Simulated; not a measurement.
# PtN, PBE: a self-consistent calculation at fixed positions

Program: an electronic-structure code (development build), plane waves with its own PAW datasets. The cell is a known structure type with other elements put in, then strained and with its atoms displaced. It was generated, and needn't be a real material.

## Input

Lengths are in Å, energies in eV and positions fractional. Keys for the starting density, mixing and convergence are left out.

```yaml
crystal:
  lattice:
    - [-0.016373, 2.154648, 2.048628]
    - [2.099354, -0.013218, 2.045473]
    - [2.081194, 2.133333, 0.004942]
  atoms:
    - { symbol: Pt, position: [0.005994, 0.916302, 0.007387] }
    - { symbol: "N", position: [0.502936, 0.403309, 0.543345] }
kpoints:
  mp_grid: { grid: [7, 7, 7], shift: [0.5, 0.0, 0.5] }
magnetization:
  spin_polarized: false
scf:
  occupations: { method: fermi_dirac }
  lower_state_search: "off"
hamiltonian:
  pseudopotentials: { kind: paw }
  xc: pbe
basis:
  ecutwfc: 420
```

## Result

- Free energy: -12903.3804 eV per cell, -6451.6902 eV per atom (its zero depends on the PAW datasets)
- Energy extrapolated to zero smearing: -12903.3663 eV per cell
- Valence electrons: 23
- k-points at the start of the run: 172
- Spin: not polarised

Electrons near each atom are the smooth valence density's integral over a sphere (radii in Å: Pt 1.40, N 1.02). The spheres may overlap, only waves up to 11 Å⁻¹ are summed, and the values aren't ionic charges.

| Atom | Electrons |
|---|---|
| Pt 1 | 17.71 |
| N 2 | 5.17 |

Long-wave Fourier components of the smooth valence density, as the integral over the cell of the density times exp(-iG·r), in electrons:

| h k l | d, Å | Re | Im |
|---|---|---|---|
| 1 0 0 | 2.436 | 5.91 | -0.28 |
| 0 1 0 | 2.431 | 5.23 | 2.77 |
| 1 1 1 | 2.412 | 5.15 | 2.82 |
| 0 0 1 | 2.404 | 5.90 | 0.34 |
| 1 0 1 | 2.150 | 9.41 | -1.26 |
| 0 1 1 | 2.098 | 8.27 | 3.94 |
| 1 1 0 | 2.045 | 7.67 | 4.31 |
| 1 -1 0 | 1.514 | 3.80 | -2.48 |
| 1 1 2 | 1.490 | 4.06 | 1.30 |
| 2 1 1 | 1.485 | 3.99 | 1.58 |
| 0 1 -1 | 1.479 | 3.35 | 2.53 |
| 1 2 1 | 1.465 | 2.37 | 3.37 |
| 1 0 -1 | 1.464 | 4.08 | 0.27 |
| 2 0 1 | 1.295 | 1.38 | -0.07 |

This state isn't known to be the ground state.
